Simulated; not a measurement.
# Ag2P2Eu2, PBE: a self-consistent calculation at fixed positions

Program: an electronic-structure code (development build), plane waves with its own PAW datasets. The cell is strained, with displaced atoms. It was generated, and needn't be a real material.

## Input

Lengths are in Å, energies in eV and positions fractional. Keys for the starting density, mixing and convergence are left out.

```yaml
crystal:
  lattice:
    - [2.225241, 3.93355, -0.030621]
    - [-2.126353, 3.876457, -0.004856]
    - [-0.047232, -0.037549, 8.328004]
  atoms:
    - { symbol: Ag, position: [0.347721, 0.328862, 0.750098] }
    - { symbol: Ag, position: [0.652449, 0.634914, 0.243351] }
    - { symbol: P, position: [0.382884, 0.321127, 0.2498] }
    - { symbol: P, position: [0.676446, 0.65939, 0.761656] }
    - { symbol: Eu, position: [0.002121, 0.99468, 0.006689] }
    - { symbol: Eu, position: [0.028928, 0.979768, 0.507626] }
kpoints:
  mp_grid: { grid: [5, 5, 2], shift: [0.5, 0.5, 0.5] }
magnetization:
  spin_polarized: false
scf:
  occupations: { method: fermi_dirac }
  lower_state_search: "off"
hamiltonian:
  pseudopotentials: { kind: paw }
  xc: pbe
basis:
  ecutwfc: 420
```

## Result

- Free energy: -34216.1545 eV per cell, -5702.6924 eV per atom (its zero depends on the PAW datasets)
- Energy extrapolated to zero smearing: -34215.2408 eV per cell
- Valence electrons: 82
- k-points at the start of the run: 25
- Spin: not polarised

Electrons near each atom are the smooth valence density's integral over a sphere (radii in Å: Ag 1.40, P 1.39, Eu 1.40). The spheres may overlap, only waves up to 11 Å⁻¹ are summed, and the values aren't ionic charges.

| Atom | Electrons |
|---|---|
| Ag 1 | 18.18 |
| Ag 2 | 18.25 |
| P 3 | 4.55 |
| P 4 | 4.46 |
| Eu 5 | 14.69 |
| Eu 6 | 14.68 |

Long-wave Fourier components of the smooth valence density, as its integral over the cell times exp(-iG·r), in electrons:

| h k l | d, Å | Re | Im |
|---|---|---|---|
| 0 0 1 | 8.327 | 1.10 | 0.09 |
| 0 0 2 | 4.164 | -12.0 | -3.03 |
| 1 1 0 | 3.904 | 11.2 | -1.24 |
| 1 0 0 | 3.842 | 2.85 | -1.63 |
| 0 1 0 | 3.759 | 3.68 | -0.23 |
| 1 1 -1 | 3.547 | 21.5 | 3.60 |
| 1 1 1 | 3.523 | -21.8 | -3.39 |
| 1 0 -1 | 3.508 | -19.3 | 1.71 |
| 1 0 1 | 3.470 | 18.8 | 3.19 |
| 0 1 1 | 3.434 | 17.9 | 1.94 |
| 0 1 -1 | 3.419 | -18.7 | -2.79 |
| 1 1 -2 | 2.861 | 28.7 | 1.95 |
| 1 0 -2 | 2.844 | 33.4 | -0.91 |
| 1 1 2 | 2.835 | 26.7 | -1.14 |

This state isn't known to be the ground state.
